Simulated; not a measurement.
# Ta2S2O8, PBE: a self-consistent calculation at fixed positions

Program: an electronic-structure code (development build), plane waves with its own PAW datasets. The cell is a known structure type with other elements put in, at an estimated volume. It was generated, and needn't be a real material.

## Input

Lengths are in Å, energies in eV and positions fractional. Keys for the starting density, mixing and convergence are left out.

```yaml
crystal:
  lattice:
    - [2.576396, 3.924256, 0.0]
    - [2.576396, -3.924256, 0.0]
    - [0.0, 0.0, -6.469329]
  atoms:
    - { symbol: Ta, position: [0.0, 0.0, 0.0] }
    - { symbol: Ta, position: [0.0, 0.0, 0.5] }
    - { symbol: S, position: [0.37, 0.63, 0.75] }
    - { symbol: S, position: [0.63, 0.37, 0.25] }
    - { symbol: O, position: [0.25, 0.75, 0.94] }
    - { symbol: O, position: [0.75, 0.25, 0.44] }
    - { symbol: O, position: [0.75, 0.25, 0.06] }
    - { symbol: O, position: [0.25, 0.75, 0.56] }
    - { symbol: O, position: [0.72, 0.78, 0.75] }
    - { symbol: O, position: [0.28, 0.22, 0.25] }
    - { symbol: O, position: [0.78, 0.72, 0.25] }
    - { symbol: O, position: [0.22, 0.28, 0.75] }
kpoints:
  mp_grid: { grid: [4, 4, 3], shift: [0.5, 0.5, 0.5] }
magnetization:
  spin_polarized: false
scf:
  occupations: { method: fermi_dirac }
  lower_state_search: "off"
hamiltonian:
  pseudopotentials: { kind: paw }
  xc: pbe
basis:
  ecutwfc: 420
```

## Result

- Free energy: -26196.3894 eV per cell, -2183.0325 eV per atom (its zero depends on the PAW datasets)
- Energy extrapolated to zero smearing: -26196.2244 eV per cell
- Valence electrons: 86
- k-points at the start of the run: 12
- Spin: not polarised

Electrons near each atom are the smooth valence density's integral over a sphere (radii in Å: Ta 1.40, S 1.32, O 0.95). The spheres may overlap, only waves up to 11 Å⁻¹ are summed, and the values aren't ionic charges.

| Atom | Electrons |
|---|---|
| Ta 1 | 11.88 |
| Ta 2 | 11.88 |
| S 3 | 9.28 |
| S 4 | 9.28 |
| O 5 | 5.93 |
| O 6 | 5.93 |
| O 7 | 5.93 |
| O 8 | 5.93 |
| O 9 | 6.03 |
| O 10 | 6.03 |
| O 11 | 6.03 |
| O 12 | 6.03 |

Long-wave Fourier components of the smooth valence density, as its integral over the cell times exp(-iG·r), in electrons:

| h k l | d, Å | Re | Im |
|---|---|---|---|
| 0 1 0 | 4.307 | 13.1 | 0.00 |
| 1 0 0 | 4.307 | 13.1 | 0.00 |
| 1 -1 0 | 3.924 | 14.9 | 0.00 |
| 0 1 1 | 3.585 | -11.5 | 0.00 |
| 0 1 -1 | 3.585 | 11.5 | 0.00 |
| 1 0 1 | 3.585 | 11.5 | 0.00 |
| 1 0 -1 | 3.585 | -11.5 | 0.00 |
| 1 -1 1 | 3.355 | -12.3 | 0.00 |
| 1 -1 -1 | 3.355 | 12.3 | 0.00 |
| 0 0 2 | 3.235 | 4.27 | 0.00 |
| 0 1 2 | 2.587 | 13.3 | 0.00 |
| 0 1 -2 | 2.587 | 13.3 | 0.00 |
| 1 0 2 | 2.587 | 13.3 | 0.00 |
| 1 0 -2 | 2.587 | 13.3 | 0.00 |

This state isn't known to be the ground state.
